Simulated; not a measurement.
# Pb2Ti2O6, r2SCAN +U: a self-consistent calculation at fixed positions

Program: an electronic-structure code (development build), plane waves with its own PAW datasets. The cell matches entry 9011193 of the Crystallography Open Database, at 0.975 times its volume per atom.

## Input

Lengths are in Å, energies in eV and positions fractional. Keys for the starting density, mixing and convergence are left out.

```yaml
crystal:
  lattice:
    - [3.93723037, 0.0, 0.0]
    - [0.0, 3.93723037, 0.0]
    - [0.0, 0.0, 7.87446074]
  atoms:
    - { symbol: Pb, position: [0.0, 0.0, 0.0] }
    - { symbol: Pb, position: [0.0, 0.0, 0.5] }
    - { symbol: Ti, position: [0.5, 0.5, 0.25] }
    - { symbol: Ti, position: [0.5, 0.5, 0.75] }
    - { symbol: O, position: [0.5, 0.5, 0.0] }
    - { symbol: O, position: [0.5, 0.5, 0.5] }
    - { symbol: O, position: [0.5, 0.0, 0.25] }
    - { symbol: O, position: [0.5, 0.0, 0.75] }
    - { symbol: O, position: [0.0, 0.5, 0.25] }
    - { symbol: O, position: [0.0, 0.5, 0.75] }
kpoints:
  mp_grid: { grid: [5, 5, 3], shift: [0.0, 0.0, 0.5] }
magnetization:
  spin_polarized: false
scf:
  occupations: { method: fermi_dirac }
hamiltonian:
  pseudopotentials: { kind: paw }
  xc: r2scan
  hubbard:
    projectors: atomic
    sites: [{ species: Ti, l: d, u: 3.54, j: 0.68 }]
basis:
  ecutwfc: 500
```

## Result

- Free energy: -32265.0784 eV per cell, -3226.5078 eV per atom (its zero depends on the PAW datasets)
- Energy extrapolated to zero smearing: -32265.0784 eV per cell
- Valence electrons: 88
- k-points at the start of the run: 12
- Spin: not polarised

Electrons near each atom are the smooth valence density's integral over a sphere (radii in Å: Pb 1.40, Ti 1.40, O 0.95). The spheres may overlap, only waves up to 11 Å⁻¹ are summed, and the values aren't ionic charges.

| Atom | Electrons |
|---|---|
| Pb 1 | 11.77 |
| Pb 2 | 11.77 |
| Ti 3 | 11.81 |
| Ti 4 | 11.81 |
| O 5 | 5.74 |
| O 6 | 5.74 |
| O 7 | 5.74 |
| O 8 | 5.74 |
| O 9 | 5.74 |
| O 10 | 5.74 |

Eigenvalues of the Hubbard occupation matrices (for one spin):

- Ti 3 3d: 0.29 0.29 0.29 0.48 0.48
- Ti 4 3d: 0.29 0.29 0.29 0.48 0.48

Long-wave Fourier components of the smooth valence density, as its integral over the cell times exp(-iG·r), in electrons:

| h k l | d, Å | Re | Im |
|---|---|---|---|
| 0 0 2 | 3.937 | -8.64 | 0.00 |
| 0 1 0 | 3.937 | -8.64 | 0.00 |
| 1 0 0 | 3.937 | -8.64 | 0.00 |
| 0 1 2 | 2.784 | 18.5 | 0.00 |
| 0 1 -2 | 2.784 | 18.5 | 0.00 |
| 1 0 2 | 2.784 | 18.5 | 0.00 |
| 1 0 -2 | 2.784 | 18.5 | 0.00 |
| 1 1 0 | 2.784 | 18.5 | 0.00 |
| 1 -1 0 | 2.784 | 18.5 | 0.00 |
| 1 1 2 | 2.273 | 21.1 | 0.00 |
| 1 1 -2 | 2.273 | 21.1 | 0.00 |
| 1 -1 2 | 2.273 | 21.1 | 0.00 |
| 1 -1 -2 | 2.273 | 21.1 | 0.00 |
| 0 0 4 | 1.969 | 35.6 | 0.00 |

This state isn't known to be the ground state.
